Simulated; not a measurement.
# WBa2ZnO6, a composed functional: a self-consistent calculation at fixed positions

Program: an electronic-structure code (development build), plane waves with its own PAW datasets. The cell is strained, with displaced atoms. It was generated, and needn't be a real material.

## Input

Lengths are in Å, energies in eV and positions fractional. Keys for the starting density, mixing and convergence are left out.

```yaml
crystal:
  lattice:
    - [0.01902, 4.154674, 4.152571]
    - [4.102546, 0.010705, 4.160886]
    - [4.069509, 4.129952, 0.043742]
  atoms:
    - { symbol: W, position: [0.98757, 0.004838, 0.997312] }
    - { symbol: Ba, position: [0.252195, 0.244312, 0.250468] }
    - { symbol: Ba, position: [0.752693, 0.755919, 0.743147] }
    - { symbol: Zn, position: [0.499741, 0.495387, 0.500879] }
    - { symbol: O, position: [0.784758, 0.218906, 0.218866] }
    - { symbol: O, position: [0.216469, 0.790193, 0.229065] }
    - { symbol: O, position: [0.21223, 0.7802, 0.773212] }
    - { symbol: O, position: [0.776119, 0.212847, 0.781551] }
    - { symbol: O, position: [0.223183, 0.214567, 0.790228] }
    - { symbol: O, position: [0.780239, 0.776408, 0.222268] }
kpoints:
  mp_grid: { grid: [4, 4, 4], shift: [0.5, 0.5, 0.0] }
magnetization:
  spin_polarized: false
scf:
  occupations: { method: gaussian, width: 0.0411 }
  lower_state_search: "off"
hamiltonian:
  pseudopotentials: { kind: paw }
  xc:
    exchange: { pbe: { weight: 1.0, kappa: 0.608, mu: 0.2328 } }
    correlation: pbesol
basis:
  ecutwfc: 420
```

## Result

- Free energy: -29089.8408 eV per cell, -2908.9841 eV per atom (its zero depends on the PAW datasets)
- Energy extrapolated to zero smearing: -29089.8408 eV per cell
- Valence electrons: 82
- k-points at the start of the run: 32
- Spin: not polarised

Electrons near each atom are the smooth valence density's integral over a sphere (radii in Å: W 1.40, Ba 1.40, Zn 1.40, O 0.95). The spheres may overlap, only waves up to 11 Å⁻¹ are summed, and the values aren't ionic charges.

| Atom | Electrons |
|---|---|
| W 1 | 14.80 |
| Ba 2 | 7.37 |
| Ba 3 | 7.37 |
| Zn 4 | 10.95 |
| O 5 | 5.83 |
| O 6 | 5.74 |
| O 7 | 5.79 |
| O 8 | 5.84 |
| O 9 | 5.78 |
| O 10 | 5.81 |

Long-wave Fourier components of the smooth valence density, as its integral over the cell times exp(-iG·r), in electrons:

| h k l | d, Å | Re | Im |
|---|---|---|---|
| 1 1 1 | 4.781 | 4.40 | 0.34 |
| 0 1 0 | 4.765 | 7.48 | -0.50 |
| 1 0 0 | 4.751 | 6.62 | 0.73 |
| 0 0 1 | 4.713 | 5.82 | 0.09 |
| 1 0 1 | 4.137 | 19.3 | 0.75 |
| 1 1 0 | 4.135 | 19.4 | 1.02 |
| 0 1 1 | 4.076 | 19.3 | -0.95 |
| 2 1 1 | 2.937 | 13.6 | 1.81 |
| 1 2 1 | 2.921 | 13.7 | 0.05 |
| 0 1 -1 | 2.912 | 14.2 | -1.13 |
| 1 -1 0 | 2.909 | 14.2 | -0.23 |
| 1 1 2 | 2.898 | 13.3 | 0.27 |
| 1 0 -1 | 2.885 | 13.9 | 0.65 |
| 2 2 1 | 2.504 | -4.46 | 0.29 |

This state isn't known to be the ground state.
